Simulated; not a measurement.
# YbOs2Si2, PBE: a self-consistent calculation at fixed positions

Program: an electronic-structure code (development build), plane waves with its own PAW datasets. The cell is strained, with displaced atoms. It was generated, and needn't be a real material.

## Input

Lengths are in Å, energies in eV and positions fractional. Keys for the starting density, mixing and convergence are left out.

```yaml
crystal:
  lattice:
    - [0.015311, 4.253207, 0.020459]
    - [4.236121, 0.015311, -0.033633]
    - [2.165011, 2.110356, -4.949287]
  atoms:
    - { symbol: Yb, position: [0.994018, 0.992545, 0.019855] }
    - { symbol: Os, position: [0.769198, 0.245363, 0.51147] }
    - { symbol: Os, position: [0.214552, 0.734676, 0.500029] }
    - { symbol: Si, position: [0.388784, 0.341851, 0.255963] }
    - { symbol: Si, position: [0.627166, 0.639225, 0.758113] }
kpoints:
  mp_grid: { grid: [5, 5, 4], shift: [0.5, 0.5, 0.0] }
magnetization:
  spin_polarized: false
scf:
  occupations: { method: gaussian, width: 0.0116 }
  lower_state_search: "off"
hamiltonian:
  pseudopotentials: { kind: paw }
  xc: pbe
basis:
  ecutwfc: 420
```

## Result

- Free energy: -37838.1246 eV per cell, -7567.6249 eV per atom (its zero depends on the PAW datasets)
- Energy extrapolated to zero smearing: -37838.1244 eV per cell
- Valence electrons: 64
- k-points at the start of the run: 51
- Spin: not polarised

Electrons near each atom are the smooth valence density's integral over a sphere (radii in Å: Yb 1.40, Os 1.40, Si 1.40). The spheres may overlap, only waves up to 11 Å⁻¹ are summed, and the values aren't ionic charges.

| Atom | Electrons |
|---|---|
| Yb 1 | 22.00 |
| Os 2 | 14.97 |
| Os 3 | 14.99 |
| Si 4 | 3.87 |
| Si 5 | 3.89 |

Long-wave Fourier components of the smooth valence density, as its integral over the cell times exp(-iG·r), in electrons:

| h k l | d, Å | Re | Im |
|---|---|---|---|
| 0 0 1 | 4.942 | -5.50 | -1.61 |
| 1 0 0 | 3.921 | 19.9 | 1.05 |
| 0 1 1 | 3.916 | 17.2 | -1.48 |
| 1 0 1 | 3.893 | 11.4 | -1.46 |
| 0 1 0 | 3.871 | 15.7 | 0.70 |
| 1 1 1 | 3.012 | 0.94 | -2.16 |
| 1 -1 0 | 2.990 | 0.53 | -0.20 |
| 0 1 2 | 2.621 | 13.9 | -3.03 |
| 1 0 -1 | 2.617 | 13.6 | 2.23 |
| 1 0 2 | 2.592 | 19.2 | -3.34 |
| 0 1 -1 | 2.581 | 15.6 | 2.63 |
| 1 -1 -1 | 2.579 | 30.1 | 2.08 |
| 1 1 2 | 2.577 | 29.4 | -1.82 |
| 1 1 0 | 2.567 | 29.2 | 2.94 |

This state isn't known to be the ground state.
